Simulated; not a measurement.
# YSb2Ba2, PBEsol: a self-consistent calculation at fixed positions

Program: an electronic-structure code (development build), plane waves with its own PAW datasets. The cell is a known structure type with other elements put in, at an estimated volume. It was generated, and needn't be a real material.

## Input

Lengths are in Å, energies in eV and positions fractional. Keys for the starting density, mixing and convergence are left out.

```yaml
crystal:
  lattice:
    - [0.0, 5.052756, 0.0]
    - [5.052756, 0.0, 0.0]
    - [2.526378, 2.526378, -6.28485]
  atoms:
    - { symbol: "Y", position: [0.0, 0.0, 0.0] }
    - { symbol: Sb, position: [0.378, 0.378, 0.244] }
    - { symbol: Sb, position: [0.622, 0.622, 0.756] }
    - { symbol: Ba, position: [0.75, 0.25, 0.5] }
    - { symbol: Ba, position: [0.25, 0.75, 0.5] }
kpoints:
  mp_grid: { grid: [4, 4, 3], shift: [0.5, 0.5, 0.5] }
magnetization:
  spin_polarized: false
scf:
  occupations: { method: fermi_dirac, width: 0.0102 }
  lower_state_search: "off"
hamiltonian:
  pseudopotentials: { kind: paw }
  xc: pbesol
basis:
  ecutwfc: 420
```

## Result

- Free energy: -28335.8272 eV per cell, -5667.1654 eV per atom (its zero depends on the PAW datasets)
- Energy extrapolated to zero smearing: -28335.8260 eV per cell
- Valence electrons: 61
- k-points at the start of the run: 16
- Spin: not polarised

Electrons near each atom are the smooth valence density's integral over a sphere (radii in Å: Y 1.40, Sb 1.40, Ba 1.40). The spheres may overlap, only waves up to 11 Å⁻¹ are summed, and the values aren't ionic charges.

| Atom | Electrons |
|---|---|
| Y 1 | 8.63 |
| Sb 2 | 13.32 |
| Sb 3 | 13.32 |
| Ba 4 | 7.62 |
| Ba 5 | 7.62 |

Long-wave Fourier components of the smooth valence density, as its integral over the cell times exp(-iG·r), in electrons:

| h k l | d, Å | Re | Im |
|---|---|---|---|
| 0 0 1 | 6.285 | -5.39 | 0.00 |
| 0 1 0 | 4.688 | -9.45 | 0.00 |
| 0 1 1 | 4.688 | -9.45 | 0.00 |
| 1 0 0 | 4.688 | -9.45 | 0.00 |
| 1 0 1 | 4.688 | -9.45 | 0.00 |
| 1 1 1 | 3.573 | 17.5 | 0.00 |
| 1 -1 0 | 3.573 | 17.5 | 0.00 |
| 0 1 2 | 3.225 | 18.1 | 0.00 |
| 0 1 -1 | 3.225 | 18.1 | 0.00 |
| 1 0 2 | 3.225 | 18.1 | 0.00 |
| 1 0 -1 | 3.225 | 18.1 | 0.00 |
| 0 0 2 | 3.142 | -6.01 | 0.00 |
| 1 1 0 | 3.106 | 13.2 | 0.00 |
| 1 1 2 | 3.106 | 13.2 | 0.00 |

This state isn't known to be the ground state.
